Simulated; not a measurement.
# Ba2Ag2Bi2, a composed functional: a self-consistent calculation at fixed positions

Program: an electronic-structure code (development build), plane waves with its own PAW datasets. The cell is strained, with displaced atoms. It was generated, and needn't be a real material.

## Input

Lengths are in Å, energies in eV and positions fractional. Keys for the starting density, mixing and convergence are left out.

```yaml
crystal:
  lattice:
    - [4.852229, -0.021033, 0.046981]
    - [-2.444329, 4.270923, -0.008241]
    - [0.086742, 0.032512, 8.891333]
  atoms:
    - { symbol: Ba, position: [0.027935, 0.078377, 0.009657] }
    - { symbol: Ba, position: [0.068498, 0.017654, 0.503162] }
    - { symbol: Ag, position: [0.291757, 0.651515, 0.281497] }
    - { symbol: Ag, position: [0.657512, 0.323004, 0.730342] }
    - { symbol: Bi, position: [0.320008, 0.680224, 0.746405] }
    - { symbol: Bi, position: [0.69099, 0.314878, 0.226635] }
kpoints:
  mp_grid: { grid: [4, 4, 2], shift: [0.0, 0.5, 0.0] }
magnetization:
  spin_polarized: false
scf:
  occupations: { method: cold, width: 0.0112 }
  lower_state_search: "off"
hamiltonian:
  pseudopotentials: { kind: paw }
  xc: { exchange: { pbe: 0.7, rpw86: 0.3 }, correlation: pbesol }
basis:
  ecutwfc: 420
```

## Result

- Free energy: -52061.3235 eV per cell, -8676.8873 eV per atom (its zero depends on the PAW datasets)
- Energy extrapolated to zero smearing: -52061.3235 eV per cell
- Valence electrons: 88
- k-points at the start of the run: 16
- Spin: not polarised

Electrons near each atom are the smooth valence density's integral over a sphere (radii in Å: Ba 1.40, Ag 1.40, Bi 1.40). The spheres may overlap, only waves up to 11 Å⁻¹ are summed, and the values aren't ionic charges.

| Atom | Electrons |
|---|---|
| Ba 1 | 7.41 |
| Ba 2 | 7.40 |
| Ag 3 | 18.15 |
| Ag 4 | 18.13 |
| Bi 5 | 13.04 |
| Bi 6 | 13.09 |

Long-wave Fourier components of the smooth valence density, as the integral over the cell of the density times exp(-iG·r), in electrons:

| h k l | d, Å | Re | Im |
|---|---|---|---|
| 0 0 1 | 8.890 | -4.08 | 0.01 |
| 0 0 2 | 4.445 | -39.4 | -2.41 |
| 0 1 0 | 4.260 | -14.1 | -4.67 |
| 1 -1 0 | 4.232 | -21.5 | -0.69 |
| 1 0 0 | 4.200 | -10.4 | -4.96 |
| 0 1 1 | 3.853 | 7.88 | -2.68 |
| 1 -1 1 | 3.841 | 11.0 | 3.46 |
| 0 1 -1 | 3.831 | -5.07 | -5.48 |
| 1 0 1 | 3.828 | -6.12 | -1.09 |
| 1 -1 -1 | 3.801 | -7.32 | -1.03 |
| 1 0 -1 | 3.768 | 9.45 | 9.09 |
| 0 1 2 | 3.087 | 16.8 | -1.68 |
| 1 -1 2 | 3.086 | 23.6 | 0.66 |
| 1 0 2 | 3.085 | 32.2 | -0.07 |

This state isn't known to be the ground state.
